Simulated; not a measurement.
# Ru4Ga4, r2SCAN: a self-consistent calculation at fixed positions

Program: an electronic-structure code (development build), plane waves with its own PAW datasets. The cell is a known structure type with other elements put in, at an estimated volume. It was generated, and needn't be a real material.

## Input

Lengths are in Å, energies in eV and positions fractional. Keys for the starting density, mixing and convergence are left out.

```yaml
crystal:
  lattice:
    - [6.178297, 0.0, 0.0]
    - [0.0, 5.519252, 0.0]
    - [0.0, 0.0, 3.432934]
  atoms:
    - { symbol: Ru, position: [0.192, 0.01, 0.25] }
    - { symbol: Ru, position: [0.808, 0.99, 0.75] }
    - { symbol: Ru, position: [0.692, 0.49, 0.75] }
    - { symbol: Ru, position: [0.308, 0.51, 0.25] }
    - { symbol: Ga, position: [0.59, 0.185, 0.25] }
    - { symbol: Ga, position: [0.41, 0.815, 0.75] }
    - { symbol: Ga, position: [0.09, 0.315, 0.75] }
    - { symbol: Ga, position: [0.91, 0.685, 0.25] }
kpoints:
  mp_grid: { grid: [3, 3, 5], shift: [0.5, 0.5, 0.0] }
magnetization:
  spin_polarized: false
scf:
  occupations: { method: fermi_dirac }
  lower_state_search: "off"
hamiltonian:
  pseudopotentials: { kind: paw }
  xc: r2scan
basis:
  ecutwfc: 500
```

## Result

- Free energy: -38723.3681 eV per cell, -4840.4210 eV per atom (its zero depends on the PAW datasets)
- Energy extrapolated to zero smearing: -38723.2382 eV per cell
- Valence electrons: 116
- k-points at the start of the run: 12
- Spin: not polarised

Electrons near each atom are the smooth valence density's integral over a sphere (radii in Å: Ru 1.40, Ga 1.40). The spheres may overlap, only waves up to 11 Å⁻¹ are summed, and the values aren't ionic charges.

| Atom | Electrons |
|---|---|
| Ru 1 | 15.42 |
| Ru 2 | 15.42 |
| Ru 3 | 15.42 |
| Ru 4 | 15.42 |
| Ga 5 | 12.57 |
| Ga 6 | 12.57 |
| Ga 7 | 12.57 |
| Ga 8 | 12.57 |

Long-wave Fourier components of the smooth valence density, as the integral over the cell of the density times exp(-iG·r), in electrons:

| h k l | d, Å | Re | Im |
|---|---|---|---|
| 1 1 0 | 4.116 | 3.14 | 0.00 |
| 1 -1 0 | 4.116 | 3.14 | 0.00 |
| 2 0 0 | 3.089 | -14.1 | 0.00 |
| 1 0 1 | 3.001 | -16.7 | 0.00 |
| 1 0 -1 | 3.001 | 16.7 | 0.00 |
| 0 2 0 | 2.760 | 11.5 | 0.00 |
| 2 1 0 | 2.696 | -29.8 | 0.00 |
| 2 -1 0 | 2.696 | 29.8 | 0.00 |
| 1 1 1 | 2.636 | 25.3 | 0.00 |
| 1 1 -1 | 2.636 | -25.3 | 0.00 |
| 1 -1 1 | 2.636 | -25.3 | 0.00 |
| 1 -1 -1 | 2.636 | 25.3 | 0.00 |
| 1 2 0 | 2.520 | 9.08 | 0.00 |
| 1 -2 0 | 2.520 | -9.08 | 0.00 |

This state isn't known to be the ground state.
